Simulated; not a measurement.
# Mn9Zn3N3, a composed functional: a self-consistent calculation at fixed positions

Program: an electronic-structure code (development build), plane waves with its own PAW datasets. The cell is a slab in vacuum. It was generated, and needn't be a real material.

## Input

Lengths are in Å, energies in eV and positions fractional. Keys for the starting density, mixing and convergence are left out.

```yaml
crystal:
  lattice:
    - [5.620367, 0.0, 0.0]
    - [0.014485, 4.005801, 0.0]
    - [0.0, 0.0, 20.367295]
  atoms:
    - { symbol: Mn, position: [0.883552, 0.48869, 0.101206] }
    - { symbol: Mn, position: [0.363421, 0.49975, 0.246009] }
    - { symbol: Mn, position: [0.847629, 0.450923, 0.380823] }
    - { symbol: Mn, position: [0.37161, 0.502148, 0.102499] }
    - { symbol: Mn, position: [0.877013, 0.474113, 0.239697] }
    - { symbol: Mn, position: [0.354348, 0.453829, 0.380409] }
    - { symbol: Mn, position: [0.625031, 0.003368, 0.035762] }
    - { symbol: Mn, position: [0.105985, 0.981231, 0.176611] }
    - { symbol: Mn, position: [0.605459, 0.974706, 0.309419] }
    - { symbol: Zn, position: [0.123823, 0.008146, 0.03612] }
    - { symbol: Zn, position: [0.613218, 0.98669, 0.171548] }
    - { symbol: Zn, position: [0.116181, 0.95955, 0.307076] }
    - { symbol: "N", position: [0.635204, 0.482883, 0.034473] }
    - { symbol: "N", position: [0.104032, 0.465576, 0.176709] }
    - { symbol: "N", position: [0.613676, 0.49282, 0.30941] }
kpoints:
  mp_grid: { grid: [3, 5, 1], shift: [0.5, 0.5, 0.0] }
magnetization:
  spin_polarized: false
scf:
  occupations: { method: fermi_dirac }
  lower_state_search: "off"
hamiltonian:
  pseudopotentials: { kind: paw }
  xc: { exchange: r2scan, correlation: pbesol }
basis:
  ecutwfc: 500
```

## Result

- Free energy: -46304.5456 eV per cell, -3086.9697 eV per atom (its zero depends on the PAW datasets)
- Energy extrapolated to zero smearing: -46304.1170 eV per cell
- Valence electrons: 186
- k-points at the start of the run: 8
- Spin: not polarised

Electrons near each atom are the smooth valence density's integral over a sphere (radii in Å: Mn 1.40, Zn 1.40, N 1.02). The spheres may overlap, only waves up to 11 Å⁻¹ are summed, and the values aren't ionic charges.

| Atom | Electrons |
|---|---|
| Mn 1 | 14.74 |
| Mn 2 | 14.81 |
| Mn 3 | 14.22 |
| Mn 4 | 14.46 |
| Mn 5 | 14.94 |
| Mn 6 | 14.14 |
| Mn 7 | 14.50 |
| Mn 8 | 14.73 |
| Mn 9 | 14.66 |
| Zn 10 | 11.06 |
| Zn 11 | 11.23 |
| Zn 12 | 11.28 |
| N 13 | 4.86 |
| N 14 | 5.15 |
| N 15 | 5.09 |

Long-wave Fourier components of the smooth valence density, as its integral over the cell times exp(-iG·r), in electrons:

| h k l | d, Å | Re | Im |
|---|---|---|---|
| 0 0 1 | 20.367 | 37.4 | -133 |
| 0 0 2 | 10.184 | -31.6 | -19.1 |
| 0 0 3 | 6.789 | 24.6 | -20.7 |
| 1 0 0 | 5.620 | -3.70 | 4.14 |
| 1 0 1 | 5.418 | 1.37 | 1.79 |
| 1 0 -1 | 5.418 | 1.25 | 1.38 |
| 0 0 4 | 5.092 | -10.7 | -29.3 |
| 1 0 2 | 4.921 | -8.18 | -2.69 |
| 1 0 -2 | 4.921 | -0.70 | 13.6 |
| 1 0 3 | 4.329 | -11.7 | 12.9 |
| 1 0 -3 | 4.329 | -18.8 | 7.77 |
| 0 0 5 | 4.074 | 5.40 | -6.20 |
| 0 1 0 | 4.006 | -18.1 | -5.33 |
| 0 1 1 | 3.930 | 12.9 | 20.1 |

This state isn't known to be the ground state.
